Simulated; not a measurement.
# Ga16P16As, a composed functional: a self-consistent calculation at fixed positions

Program: an electronic-structure code (development build), plane waves with its own PAW datasets. The cell is a crystal's, with a point defect. It was generated, and needn't be a real material.

## Input

Lengths are in Å, energies in eV and positions fractional. Keys for the starting density, mixing and convergence are left out.

```yaml
crystal:
  lattice:
    - [2.89007, -2.781551, 5.614645]
    - [-0.164052, -8.375772, -2.740857]
    - [11.426097, 2.977751, -2.64213]
  atoms:
    - { symbol: Ga, position: [0.026577, 0.020936, 0.995259] }
    - { symbol: Ga, position: [0.008817, 0.777083, 0.263807] }
    - { symbol: Ga, position: [0.040216, 0.509423, 0.512392] }
    - { symbol: Ga, position: [0.981753, 0.260402, 0.76954] }
    - { symbol: Ga, position: [0.503133, 0.399975, 0.630982] }
    - { symbol: Ga, position: [0.500299, 0.115423, 0.865774] }
    - { symbol: Ga, position: [0.485517, 0.875891, 0.121495] }
    - { symbol: Ga, position: [0.48489, 0.614417, 0.388515] }
    - { symbol: Ga, position: [0.754898, 0.210194, 0.295202] }
    - { symbol: Ga, position: [0.753205, 0.944866, 0.561693] }
    - { symbol: Ga, position: [0.776755, 0.686629, 0.819777] }
    - { symbol: Ga, position: [0.729328, 0.456014, 0.081062] }
    - { symbol: Ga, position: [0.22835, 0.587371, 0.926442] }
    - { symbol: Ga, position: [0.239361, 0.328188, 0.185637] }
    - { symbol: Ga, position: [0.236239, 0.065212, 0.441958] }
    - { symbol: Ga, position: [0.242774, 0.806931, 0.680563] }
    - { symbol: P, position: [0.16135, 0.786536, 0.061514] }
    - { symbol: P, position: [0.187185, 0.538902, 0.325218] }
    - { symbol: P, position: [0.164751, 0.31024, 0.587783] }
    - { symbol: P, position: [0.198603, 0.051894, 0.837256] }
    - { symbol: P, position: [0.693933, 0.18406, 0.712714] }
    - { symbol: P, position: [0.733239, 0.900353, 0.936472] }
    - { symbol: P, position: [0.674414, 0.660974, 0.197681] }
    - { symbol: P, position: [0.707806, 0.422696, 0.455533] }
    - { symbol: P, position: [0.925084, 0.004108, 0.414747] }
    - { symbol: P, position: [0.968314, 0.737629, 0.633967] }
    - { symbol: P, position: [0.965854, 0.489019, 0.873396] }
    - { symbol: P, position: [0.930397, 0.213952, 0.15236] }
    - { symbol: P, position: [0.466991, 0.372232, 0.011434] }
    - { symbol: P, position: [0.436255, 0.109698, 0.264506] }
    - { symbol: P, position: [0.469369, 0.863511, 0.525082] }
    - { symbol: P, position: [0.432083, 0.587044, 0.748673] }
    - { symbol: As, position: [0.910792, 0.714665, 0.010814] }
kpoints:
  mp_grid: { grid: [3, 2, 2], shift: [0.5, 0.0, 0.5] }
magnetization:
  spin_polarized: false
scf:
  occupations: { method: fermi_dirac, width: 0.0127 }
  lower_state_search: "off"
hamiltonian:
  pseudopotentials: { kind: paw }
  xc: { exchange: { pbe: 0.38, b88: 0.62 }, correlation: lyp }
basis:
  ecutwfc: 420
```

## Result

- Free energy: -77624.3238 eV per cell, -2352.2522 eV per atom (its zero depends on the PAW datasets)
- Energy extrapolated to zero smearing: -77624.3231 eV per cell
- Valence electrons: 303
- k-points at the start of the run: 6
- Spin: not polarised

Electrons near each atom are the smooth valence density's integral over a sphere (radii in Å: Ga 1.40, P 1.39, As 1.40). The spheres may overlap, only waves up to 11 Å⁻¹ are summed, and the values aren't ionic charges.

| Atom | Electrons |
|---|---|
| Ga 1 | 12.36 |
| Ga 2 | 11.93 |
| Ga 3 | 12.30 |
| Ga 4 | 12.31 |
| Ga 5 | 12.45 |
| Ga 6 | 12.14 |
| Ga 7 | 11.97 |
| Ga 8 | 12.05 |
| Ga 9 | 12.42 |
| Ga 10 | 12.35 |
| Ga 11 | 12.40 |
| Ga 12 | 12.39 |
| Ga 13 | 12.61 |
| Ga 14 | 12.08 |
| Ga 15 | 12.02 |
| Ga 16 | 12.21 |
| P 17 | 5.21 |
| P 18 | 4.64 |
| P 19 | 4.56 |
| P 20 | 4.70 |
| P 21 | 4.58 |
| P 22 | 4.85 |
| P 23 | 4.73 |
| P 24 | 4.49 |
| P 25 | 4.67 |
| P 26 | 4.79 |
| P 27 | 5.05 |
| P 28 | 4.91 |
| P 29 | 4.48 |
| P 30 | 4.46 |
| P 31 | 4.59 |
| P 32 | 4.93 |
| As 33 | 14.88 |

Long-wave Fourier components of the smooth valence density, as its integral over the cell times exp(-iG·r), in electrons:

| h k l | d, Å | Re | Im |
|---|---|---|---|
| 0 0 1 | 11.769 | 13.8 | 3.25 |
| 0 1 0 | 8.570 | -7.41 | 15.9 |
| 0 1 -1 | 7.704 | 2.19 | 12.5 |
| 1 0 0 | 6.777 | 18.1 | 2.21 |
| 0 1 1 | 6.347 | -3.26 | 10.7 |
| 1 0 1 | 6.278 | 13.4 | 11.4 |
| 0 0 2 | 5.885 | 10.9 | -1.60 |
| 1 1 0 | 5.744 | 0.39 | 10.9 |
| 1 0 -1 | 5.537 | 11.0 | 7.09 |
| 0 1 -2 | 5.382 | -0.54 | 16.2 |
| 1 1 -1 | 5.187 | -7.37 | 6.66 |
| 1 1 1 | 5.137 | -16.9 | -0.99 |
| 1 -1 1 | 4.995 | 1.85 | -22.9 |
| 1 -1 0 | 4.971 | 2.33 | -11.5 |

This state isn't known to be the ground state.
